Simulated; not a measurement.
# La3Mg3Tl3, r2SCAN: a self-consistent calculation at fixed positions

Program: an electronic-structure code (development build), plane waves with its own PAW datasets. The cell is a known structure type with other elements put in, at an estimated volume, with no exact symmetry. It was generated, and needn't be a real material.

## Input

Lengths are in Å, energies in eV and positions fractional. Keys for the starting density, mixing and convergence are left out.

```yaml
crystal:
  lattice:
    - [7.90084084, -0.00813799, -0.02362612]
    - [-3.95746851, 6.84071992, 0.0451803]
    - [-0.01444967, 0.02356421, 4.78789454]
  atoms:
    - { symbol: La, position: [0.421898, 0.998772, 0.991247] }
    - { symbol: La, position: [0.579172, 0.573611, 0.004732] }
    - { symbol: La, position: [0.99752, 0.418884, 0.995149] }
    - { symbol: Mg, position: [0.761031, 0.002112, 0.500741] }
    - { symbol: Mg, position: [0.24003, 0.244827, 0.495564] }
    - { symbol: Mg, position: [0.003729, 0.756792, 0.500065] }
    - { symbol: Tl, position: [0.004969, 0.002782, 0.003794] }
    - { symbol: Tl, position: [0.665664, 0.334763, 0.516516] }
    - { symbol: Tl, position: [0.330976, 0.675425, 0.505718] }
kpoints:
  mp_grid: { grid: [3, 3, 4], shift: [0.5, 0.5, 0.0] }
magnetization:
  spin_polarized: false
scf:
  occupations: { method: fermi_dirac }
  lower_state_search: "off"
hamiltonian:
  pseudopotentials: { kind: paw }
  xc: r2scan
basis:
  ecutwfc: 500
```

## Result

- Free energy: -58953.2931 eV per cell, -6550.3659 eV per atom (its zero depends on the PAW datasets)
- Energy extrapolated to zero smearing: -58953.2466 eV per cell
- Valence electrons: 102
- k-points at the start of the run: 19
- Spin: not polarised

Electrons near each atom are the smooth valence density's integral over a sphere (radii in Å: La 1.40, Mg 1.40, Tl 1.40). The spheres may overlap, only waves up to 11 Å⁻¹ are summed, and the values aren't ionic charges.

| Atom | Electrons |
|---|---|
| La 1 | 8.15 |
| La 2 | 8.13 |
| La 3 | 8.15 |
| Mg 4 | 8.84 |
| Mg 5 | 8.85 |
| Mg 6 | 8.86 |
| Tl 7 | 11.46 |
| Tl 8 | 11.49 |
| Tl 9 | 11.49 |

Long-wave Fourier components of the smooth valence density, as its integral over the cell times exp(-iG·r), in electrons:

| h k l | d, Å | Re | Im |
|---|---|---|---|
| 1 -1 0 | 6.847 | 2.51 | -0.62 |
| 0 1 0 | 6.836 | 3.50 | -0.27 |
| 1 0 0 | 6.835 | 3.70 | -0.51 |
| 0 0 1 | 4.788 | -14.3 | 1.37 |
| 1 -2 0 | 3.951 | 11.9 | 6.74 |
| 2 -1 0 | 3.950 | 12.8 | -3.83 |
| 1 1 0 | 3.944 | 13.4 | 3.79 |
| 1 -1 -1 | 3.942 | 4.68 | 1.54 |
| 0 1 1 | 3.940 | 4.93 | -1.03 |
| 1 0 -1 | 3.922 | 4.90 | 0.95 |
| 1 0 1 | 3.921 | 3.80 | -0.63 |
| 1 -1 1 | 3.905 | 5.77 | -1.81 |
| 0 1 -1 | 3.904 | 4.00 | -0.08 |
| 2 -2 0 | 3.423 | 3.43 | -0.23 |

This state isn't known to be the ground state.
